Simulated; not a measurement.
# As3Ag3Ge3, r2SCAN0: a self-consistent calculation at fixed positions

Program: an electronic-structure code (development build), plane waves with its own PAW datasets. The cell is a known structure type with other elements put in, at an estimated volume. It was generated, and needn't be a real material.

## Input

Lengths are in Å, energies in eV and positions fractional. Keys for the starting density, mixing and convergence are left out.

```yaml
crystal:
  lattice:
    - [6.939197, 0.0, 0.0]
    - [-3.469599, 6.009523, 0.0]
    - [0.0, 0.0, 4.100435]
  atoms:
    - { symbol: As, position: [0.41674, 0.0, 0.0] }
    - { symbol: As, position: [0.58326, 0.58326, 0.0] }
    - { symbol: As, position: [0.0, 0.41674, 0.0] }
    - { symbol: Ag, position: [0.75131, 0.0, 0.5] }
    - { symbol: Ag, position: [0.24869, 0.24869, 0.5] }
    - { symbol: Ag, position: [0.0, 0.75131, 0.5] }
    - { symbol: Ge, position: [0.6667, 0.3333, 0.5] }
    - { symbol: Ge, position: [0.3333, 0.6667, 0.5] }
    - { symbol: Ge, position: [0.0, 0.0, 0.0] }
kpoints:
  mp_grid: { grid: [2, 2, 3], shift: [0, 0, 0] }
magnetization:
  spin_polarized: false
scf:
  occupations: { method: gaussian, width: 0.0281 }
hamiltonian:
  pseudopotentials: { kind: paw }
  xc: r2scan0
basis:
  ecutwfc: 500
```

## Result

The hybrid ran on the mesh above. Its free energy and density were then corrected to a 3×3×5 mesh, by adding the change that an r2SCAN run showed between the two meshes.

- Free energy: -50302.4687 eV per cell, -5589.1632 eV per atom (its zero depends on the PAW datasets)
- Valence electrons: 144
- k-points at the start of the run: 6
- Spin: not polarised

Electrons near each atom are the smooth valence density's integral over a sphere (radii in Å: As 1.40, Ag 1.40, Ge 1.40). The spheres may overlap, only waves up to 11 Å⁻¹ are summed, and the values aren't ionic charges.

| Atom | Electrons |
|---|---|
| As 1 | 13.74 |
| As 2 | 13.74 |
| As 3 | 13.74 |
| Ag 4 | 18.19 |
| Ag 5 | 18.19 |
| Ag 6 | 18.19 |
| Ge 7 | 12.72 |
| Ge 8 | 12.72 |
| Ge 9 | 12.88 |

Long-wave Fourier components of the smooth valence density, as its integral over the cell times exp(-iG·r), in electrons:

| h k l | d, Å | Re | Im |
|---|---|---|---|
| 1 0 0 | 6.010 | 7.47 | 0.00 |
| 0 1 0 | 6.010 | 7.47 | 0.00 |
| 1 -1 0 | 6.010 | 7.45 | 0.00 |
| 0 0 1 | 4.100 | -20.9 | 0.00 |
| 1 1 0 | 3.470 | 4.10 | 7.13 |
| 2 -1 0 | 3.470 | 4.10 | -7.13 |
| 1 -2 0 | 3.470 | 4.10 | 7.13 |
| 0 1 1 | 3.387 | -1.28 | 0.00 |
| 0 1 -1 | 3.387 | -1.28 | 0.00 |
| 1 0 1 | 3.387 | -1.28 | 0.00 |
| 1 0 -1 | 3.387 | -1.28 | 0.00 |
| 1 -1 1 | 3.387 | -1.27 | 0.00 |
| 1 -1 -1 | 3.387 | -1.27 | 0.00 |
| 2 0 0 | 3.005 | 7.39 | 0.00 |

This state isn't known to be the ground state.
